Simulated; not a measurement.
# W4Zr2, r2SCAN: a self-consistent calculation at fixed positions

Program: an electronic-structure code (development build), plane waves with its own PAW datasets. The cell matches entry 4031775 of the Crystallography Open Database, at 1.041 times its volume per atom.

## Input

Lengths are in Å, energies in eV and positions fractional. Keys for the starting density, mixing and convergence are left out.

```yaml
crystal:
  lattice:
    - [0.0, 3.86608189, 3.86608189]
    - [3.86608189, 0.0, 3.86608189]
    - [3.86608189, 3.86608189, 0.0]
  atoms:
    - { symbol: W, position: [0.625, 0.625, 0.625] }
    - { symbol: W, position: [0.125, 0.625, 0.625] }
    - { symbol: W, position: [0.625, 0.625, 0.125] }
    - { symbol: W, position: [0.625, 0.125, 0.625] }
    - { symbol: Zr, position: [0.0, 0.0, 0.0] }
    - { symbol: Zr, position: [0.25, 0.25, 0.25] }
kpoints:
  mp_grid: { grid: [4, 4, 4], shift: [0.0, 0.0, 0.0] }
magnetization:
  spin_polarized: false
scf:
  occupations: { method: fermi_dirac, width: 0.0105 }
  lower_state_search: "off"
hamiltonian:
  pseudopotentials: { kind: paw }
  xc: r2scan
basis:
  ecutwfc: 500
```

## Result

- Free energy: -49980.0540 eV per cell, -8330.0090 eV per atom (its zero depends on the PAW datasets)
- Energy extrapolated to zero smearing: -49980.0540 eV per cell
- Valence electrons: 80
- k-points at the start of the run: 8
- Spin: not polarised

Electrons near each atom are the smooth valence density's integral over a sphere (radii in Å: W 1.40, Zr 1.40). The spheres may overlap, only waves up to 11 Å⁻¹ are summed, and the values aren't ionic charges.

| Atom | Electrons |
|---|---|
| W 1 | 12.55 |
| W 2 | 12.55 |
| W 3 | 12.55 |
| W 4 | 12.55 |
| Zr 5 | 9.89 |
| Zr 6 | 9.89 |

Long-wave Fourier components of the smooth valence density, as its integral over the cell times exp(-iG·r), in electrons:

| h k l | d, Å | Re | Im |
|---|---|---|---|
| 0 1 0 | 4.464 | -6.12 | 6.12 |
| 1 0 0 | 4.464 | -6.12 | 6.12 |
| 0 0 1 | 4.464 | -6.12 | 6.12 |
| 1 1 1 | 4.464 | -6.12 | -6.12 |
| 0 1 -1 | 2.734 | 10.4 | 0.00 |
| 1 0 -1 | 2.734 | 10.4 | 0.00 |
| 1 2 1 | 2.734 | 10.4 | 0.00 |
| 1 -1 0 | 2.734 | 10.4 | 0.00 |
| 2 1 1 | 2.734 | 10.4 | 0.00 |
| 1 1 2 | 2.734 | 10.4 | 0.00 |
| 1 2 0 | 2.331 | 11.3 | 11.3 |
| 1 -1 1 | 2.331 | 11.3 | -11.3 |
| 1 -1 -1 | 2.331 | 11.3 | 11.3 |
| 2 1 0 | 2.331 | 11.3 | 11.3 |

This state isn't known to be the ground state.
